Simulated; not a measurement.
# SbNaF6, PBE with spin-orbit coupling: a self-consistent calculation at fixed positions

Program: an electronic-structure code (development build), plane waves with its own PAW datasets. The cell is a known structure type with other elements put in, at an estimated volume, with no exact symmetry. It was generated, and needn't be a real material.

## Input

Lengths are in Å, energies in eV and positions fractional. Keys for the starting density, mixing and convergence are left out.

```yaml
crystal:
  lattice:
    - [0.07342718, 4.24602833, 4.24196982]
    - [4.27444287, 0.03645476, 4.27894224]
    - [4.25372144, 4.26227932, 0.05717619]
  atoms:
    - { symbol: Sb, position: [0.009301, 0.997912, 0.990974] }
    - { symbol: Na, position: [0.507086, 0.497648, 0.498172] }
    - { symbol: F, position: [0.803702, 0.213963, 0.219496] }
    - { symbol: F, position: [0.219215, 0.787106, 0.233568] }
    - { symbol: F, position: [0.215436, 0.783808, 0.773333] }
    - { symbol: F, position: [0.768023, 0.216761, 0.797783] }
    - { symbol: F, position: [0.20909, 0.230762, 0.791443] }
    - { symbol: F, position: [0.753625, 0.784046, 0.240097] }
kpoints:
  mp_grid: { grid: [4, 4, 4], shift: [0.0, 0.0, 0.0] }
magnetization:
  noncollinear: true
  spin_orbit: true
scf:
  occupations: { method: fermi_dirac }
hamiltonian:
  pseudopotentials: { kind: paw_fr }
  xc: pbe
basis:
  ecutwfc: 420
```

## Result

- Free energy: -12826.4284 eV per cell, -1603.3035 eV per atom (its zero depends on the PAW datasets)
- Energy extrapolated to zero smearing: -12826.4284 eV per cell
- Valence electrons: 66
- k-points at the start of the run: 36
- Spin: spinor wavefunctions, with every site's spin moment under 0.01 μB

Electrons near each atom are the smooth valence density's integral over a sphere (radii in Å: Sb 1.40, Na 1.40, F 0.96). The spheres may overlap, only waves up to 11 Å⁻¹ are summed, and the values aren't ionic charges.

| Atom | Electrons |
|---|---|
| Sb 1 | 14.53 |
| Na 2 | 8.26 |
| F 3 | 6.76 |
| F 4 | 6.73 |
| F 5 | 6.77 |
| F 6 | 6.77 |
| F 7 | 6.78 |
| F 8 | 6.71 |

Long-wave Fourier components of the smooth valence density, as its integral over the cell times exp(-iG·r), in electrons:

| h k l | d, Å | Re | Im |
|---|---|---|---|
| 1 1 1 | 4.951 | 8.81 | 0.01 |
| 0 1 0 | 4.894 | 11.5 | -0.08 |
| 0 0 1 | 4.862 | 10.5 | 0.03 |
| 1 0 0 | 4.837 | 11.0 | -0.17 |
| 1 0 1 | 4.236 | 31.3 | 0.18 |
| 1 1 0 | 4.231 | 31.0 | -1.86 |
| 0 1 1 | 4.226 | 31.2 | -2.63 |
| 1 2 1 | 3.024 | 5.40 | 0.31 |
| 1 1 2 | 3.010 | 5.39 | 0.99 |
| 2 1 1 | 3.000 | 5.02 | -2.42 |
| 0 1 -1 | 2.987 | 5.88 | -1.94 |
| 1 -1 0 | 2.973 | 6.24 | 0.88 |
| 1 0 -1 | 2.958 | 5.93 | -1.29 |
| 1 2 2 | 2.575 | -0.75 | 0.10 |

This state isn't known to be the ground state.
